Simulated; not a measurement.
# F6MoNa, r2SCAN: a self-consistent calculation at fixed positions

Program: an electronic-structure code (development build), plane waves with its own PAW datasets. The cell is strained, with displaced atoms. It was generated, and needn't be a real material.

## Input

Lengths are in Å, energies in eV and positions fractional. Keys for the starting density, mixing and convergence are left out.

```yaml
crystal:
  lattice:
    - [-0.245717, 4.004136, 4.101339]
    - [4.03313, -0.101865, 3.957487]
    - [4.029319, 3.856473, -0.098054]
  atoms:
    - { symbol: F, position: [0.801634, 0.209597, 0.193868] }
    - { symbol: F, position: [0.19535, 0.800496, 0.210379] }
    - { symbol: F, position: [0.206486, 0.804325, 0.795787] }
    - { symbol: F, position: [0.795218, 0.222375, 0.771429] }
    - { symbol: F, position: [0.206393, 0.23456, 0.779743] }
    - { symbol: F, position: [0.801423, 0.783433, 0.220562] }
    - { symbol: Mo, position: [0.988239, 0.020797, 0.992252] }
    - { symbol: Na, position: [0.476715, 0.514459, 0.515448] }
kpoints:
  mp_grid: { grid: [4, 4, 4], shift: [0.5, 0.5, 0.0] }
magnetization:
  spin_polarized: false
scf:
  occupations: { method: fermi_dirac }
  lower_state_search: "off"
hamiltonian:
  pseudopotentials: { kind: paw }
  xc: r2scan
basis:
  ecutwfc: 500
```

## Result

- Free energy: -11314.5044 eV per cell, -1414.3130 eV per atom (its zero depends on the PAW datasets)
- Energy extrapolated to zero smearing: -11314.3923 eV per cell
- Valence electrons: 65
- k-points at the start of the run: 32
- Spin: not polarised

Electrons near each atom are the smooth valence density's integral over a sphere (radii in Å: F 0.96, Mo 1.40, Na 1.40). The spheres may overlap, only waves up to 11 Å⁻¹ are summed, and the values aren't ionic charges.

| Atom | Electrons |
|---|---|
| F 1 | 7.02 |
| F 2 | 6.95 |
| F 3 | 6.92 |
| F 4 | 7.00 |
| F 5 | 6.89 |
| F 6 | 6.90 |
| Mo 7 | 17.29 |
| Na 8 | 8.27 |

Long-wave Fourier components of the smooth valence density, as the integral over the cell of the density times exp(-iG·r), in electrons:

| h k l | d, Å | Re | Im |
|---|---|---|---|
| 1 0 0 | 4.902 | 14.5 | -0.53 |
| 0 1 0 | 4.683 | 11.4 | -1.05 |
| 0 0 1 | 4.670 | 11.5 | 1.53 |
| 1 1 1 | 4.529 | 13.1 | -0.13 |
| 0 1 1 | 4.143 | 31.6 | -2.93 |
| 1 1 0 | 4.073 | 30.3 | -0.60 |
| 1 0 1 | 3.976 | 30.4 | 0.33 |
| 1 0 -1 | 2.993 | 6.18 | 2.25 |
| 1 -1 0 | 2.960 | 6.31 | 2.31 |
| 2 1 1 | 2.857 | 6.29 | 1.06 |
| 0 1 -1 | 2.833 | 4.50 | -0.23 |
| 1 2 1 | 2.823 | 5.78 | -0.40 |
| 1 1 2 | 2.785 | 5.94 | -2.13 |
| 1 -1 -1 | 2.573 | -0.64 | -0.65 |

This state isn't known to be the ground state.
